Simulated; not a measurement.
# Br8Pa2, a composed functional: a self-consistent calculation at fixed positions

Program: an electronic-structure code (development build), plane waves with its own PAW datasets. The cell is a known structure type with other elements put in, at an estimated volume. It was generated, and needn't be a real material.

## Input

Lengths are in Å, energies in eV and positions fractional. Keys for the starting density, mixing and convergence are left out.

```yaml
crystal:
  lattice:
    - [-4.377789, 4.377789, 3.909543]
    - [4.377789, -4.377789, 3.909543]
    - [4.377789, 4.377789, -3.909543]
  atoms:
    - { symbol: Br, position: [0.352, 0.795, 0.557] }
    - { symbol: Br, position: [0.795, 0.738, 0.443] }
    - { symbol: Br, position: [0.738, 0.795, 0.943] }
    - { symbol: Br, position: [0.795, 0.352, 0.057] }
    - { symbol: Br, position: [0.648, 0.205, 0.443] }
    - { symbol: Br, position: [0.205, 0.648, 0.943] }
    - { symbol: Br, position: [0.262, 0.205, 0.057] }
    - { symbol: Br, position: [0.205, 0.262, 0.557] }
    - { symbol: Pa, position: [0.125, 0.875, 0.25] }
    - { symbol: Pa, position: [0.875, 0.125, 0.75] }
kpoints:
  mp_grid: { grid: [2, 2, 2], shift: [0, 0, 0] }
magnetization:
  spin_polarized: false
scf:
  occupations: { method: fermi_dirac }
hamiltonian:
  pseudopotentials: { kind: paw }
  xc:
    exchange: pbe
    correlation: pbe
    exx: { coeff: 0.272, omega: 0.241 }
basis:
  ecutwfc: 420
```

## Result

The hybrid ran on the mesh above. Its free energy and density were then corrected to a 3×3×3 mesh, by adding the change that a PBE run showed between the two meshes.

- Free energy: -49593.5155 eV per cell, -4959.3516 eV per atom (its zero depends on the PAW datasets)
- Valence electrons: 82
- k-points at the start of the run: 4
- Spin: not polarised

Electrons near each atom are the smooth valence density's integral over a sphere (radii in Å: Br 1.40, Pa 1.40). The spheres may overlap, only waves up to 11 Å⁻¹ are summed, and the values aren't ionic charges.

| Atom | Electrons |
|---|---|
| Br 1 | 6.17 |
| Br 2 | 6.17 |
| Br 3 | 6.17 |
| Br 4 | 6.17 |
| Br 5 | 6.17 |
| Br 6 | 6.17 |
| Br 7 | 6.17 |
| Br 8 | 6.17 |
| Pa 9 | 9.57 |
| Pa 10 | 9.57 |

Long-wave Fourier components of the smooth valence density, as its integral over the cell times exp(-iG·r), in electrons:

| h k l | d, Å | Re | Im |
|---|---|---|---|
| 0 1 0 | 5.832 | 12.0 | 0.00 |
| 0 1 -1 | 5.832 | -12.0 | 0.00 |
| 1 0 0 | 5.832 | 12.0 | 0.00 |
| 1 0 -1 | 5.832 | 12.0 | 0.00 |
| 1 -1 1 | 4.378 | -19.4 | 0.00 |
| 1 -1 -1 | 4.378 | 19.4 | 0.00 |
| 0 1 1 | 3.501 | 0.29 | 0.00 |
| 0 1 -2 | 3.501 | -0.29 | 0.00 |
| 1 0 1 | 3.501 | -0.29 | 0.00 |
| 1 0 -2 | 3.501 | -0.29 | 0.00 |
| 1 -2 0 | 3.501 | -0.29 | 0.00 |
| 1 -2 1 | 3.501 | -0.29 | 0.00 |
| 2 -1 0 | 3.501 | -0.29 | 0.00 |
| 2 -1 -1 | 3.501 | 0.29 | 0.00 |

This state isn't known to be the ground state.
